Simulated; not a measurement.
# O2Ho2Cl2, a composed functional: a self-consistent calculation at fixed positions

Program: an electronic-structure code (development build), plane waves with its own PAW datasets. The cell is a known structure type with other elements put in, at an estimated volume. It was generated, and needn't be a real material.

## Input

Lengths are in Å, energies in eV and positions fractional. Keys for the starting density, mixing and convergence are left out.

```yaml
crystal:
  lattice:
    - [3.820341, 0.0, 0.0]
    - [0.0, 3.820341, 0.0]
    - [0.0, 0.0, 6.451391]
  atoms:
    - { symbol: O, position: [0.0, 0.0, 0.0] }
    - { symbol: O, position: [0.5, 0.5, 0.0] }
    - { symbol: Ho, position: [0.0, 0.5, 0.17] }
    - { symbol: Ho, position: [0.5, 0.0, 0.83] }
    - { symbol: Cl, position: [0.0, 0.5, 0.63] }
    - { symbol: Cl, position: [0.5, 0.0, 0.37] }
kpoints:
  mp_grid: { grid: [5, 5, 3], shift: [0.0, 0.0, 0.5] }
magnetization:
  spin_polarized: false
scf:
  occupations: { method: fermi_dirac, width: 0.0119 }
  lower_state_search: "off"
hamiltonian:
  pseudopotentials: { kind: paw }
  xc: { exchange: { slater: 0.71, pbe: 0.29 }, correlation: lyp }
basis:
  ecutwfc: 420
```

## Result

- Free energy: -25398.3560 eV per cell, -4233.0593 eV per atom (its zero depends on the PAW datasets)
- Energy extrapolated to zero smearing: -25398.3444 eV per cell
- Valence electrons: 68
- k-points at the start of the run: 12
- Spin: not polarised

Electrons near each atom are the smooth valence density's integral over a sphere (radii in Å: O 0.95, Ho 1.40, Cl 1.28). The spheres may overlap, only waves up to 11 Å⁻¹ are summed, and the values aren't ionic charges.

| Atom | Electrons |
|---|---|
| O 1 | 5.71 |
| O 2 | 5.71 |
| Ho 3 | 19.14 |
| Ho 4 | 19.14 |
| Cl 5 | 6.23 |
| Cl 6 | 6.23 |

Long-wave Fourier components of the smooth valence density, as its integral over the cell times exp(-iG·r), in electrons:

| h k l | d, Å | Re | Im |
|---|---|---|---|
| 0 0 1 | 6.451 | 21.1 | 0.00 |
| 0 1 1 | 3.287 | 0.00 | 19.3 |
| 0 1 -1 | 3.287 | 0.00 | -19.3 |
| 1 0 1 | 3.287 | 0.00 | -19.3 |
| 1 0 -1 | 3.287 | 0.00 | 19.3 |
| 0 0 2 | 3.226 | -6.23 | 0.00 |
| 1 1 0 | 2.701 | -22.6 | 0.00 |
| 1 -1 0 | 2.701 | -22.6 | 0.00 |
| 0 1 2 | 2.465 | 0.00 | 24.6 |
| 0 1 -2 | 2.465 | 0.00 | -24.6 |
| 1 0 2 | 2.465 | 0.00 | -24.6 |
| 1 0 -2 | 2.465 | 0.00 | 24.6 |
| 0 0 3 | 2.151 | -11.0 | 0.00 |
| 1 1 2 | 2.071 | 17.0 | 0.00 |

This state isn't known to be the ground state.
